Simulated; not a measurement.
# Sr2Pt4, r2SCAN: a self-consistent calculation at fixed positions

Program: an electronic-structure code (development build), plane waves with its own PAW datasets. The cell is a known structure type with other elements put in, at an estimated volume. It was generated, and needn't be a real material.

## Input

Lengths are in Å, energies in eV and positions fractional. Keys for the starting density, mixing and convergence are left out.

```yaml
crystal:
  lattice:
    - [0.0, 3.928411, 3.928411]
    - [3.928411, 0.0, 3.928411]
    - [3.928411, 3.928411, 0.0]
  atoms:
    - { symbol: Sr, position: [0.0, 0.0, 0.0] }
    - { symbol: Sr, position: [0.25, 0.25, 0.25] }
    - { symbol: Pt, position: [0.625, 0.625, 0.625] }
    - { symbol: Pt, position: [0.125, 0.625, 0.625] }
    - { symbol: Pt, position: [0.625, 0.625, 0.125] }
    - { symbol: Pt, position: [0.625, 0.125, 0.625] }
kpoints:
  mp_grid: { grid: [4, 4, 4], shift: [0.0, 0.0, 0.0] }
magnetization:
  spin_polarized: false
scf:
  occupations: { method: fermi_dirac }
  lower_state_search: "off"
hamiltonian:
  pseudopotentials: { kind: paw }
  xc: r2scan
basis:
  ecutwfc: 500
```

## Result

- Free energy: -57263.2754 eV per cell, -9543.8792 eV per atom (its zero depends on the PAW datasets)
- Energy extrapolated to zero smearing: -57263.2414 eV per cell
- Valence electrons: 92
- k-points at the start of the run: 8
- Spin: not polarised

Electrons near each atom are the smooth valence density's integral over a sphere (radii in Å: Sr 1.40, Pt 1.40). The spheres may overlap, only waves up to 11 Å⁻¹ are summed, and the values aren't ionic charges.

| Atom | Electrons |
|---|---|
| Sr 1 | 8.12 |
| Sr 2 | 8.12 |
| Pt 3 | 17.04 |
| Pt 4 | 17.04 |
| Pt 5 | 17.04 |
| Pt 6 | 17.04 |

Long-wave Fourier components of the smooth valence density, as its integral over the cell times exp(-iG·r), in electrons:

| h k l | d, Å | Re | Im |
|---|---|---|---|
| 1 1 1 | 4.536 | -13.5 | -13.5 |
| 0 1 0 | 4.536 | -13.5 | 13.5 |
| 1 0 0 | 4.536 | -13.5 | 13.5 |
| 0 0 1 | 4.536 | -13.5 | 13.5 |
| 1 1 2 | 2.778 | 8.20 | 0.00 |
| 1 2 1 | 2.778 | 8.20 | 0.00 |
| 1 -1 0 | 2.778 | 8.20 | 0.00 |
| 2 1 1 | 2.778 | 8.20 | 0.00 |
| 0 1 -1 | 2.778 | 8.20 | 0.00 |
| 1 0 -1 | 2.778 | 8.20 | 0.00 |
| 1 2 2 | 2.369 | 15.1 | -15.1 |
| 2 1 2 | 2.369 | 15.1 | -15.1 |
| 0 1 2 | 2.369 | 15.1 | 15.1 |
| 0 2 1 | 2.369 | 15.1 | 15.1 |

This state isn't known to be the ground state.
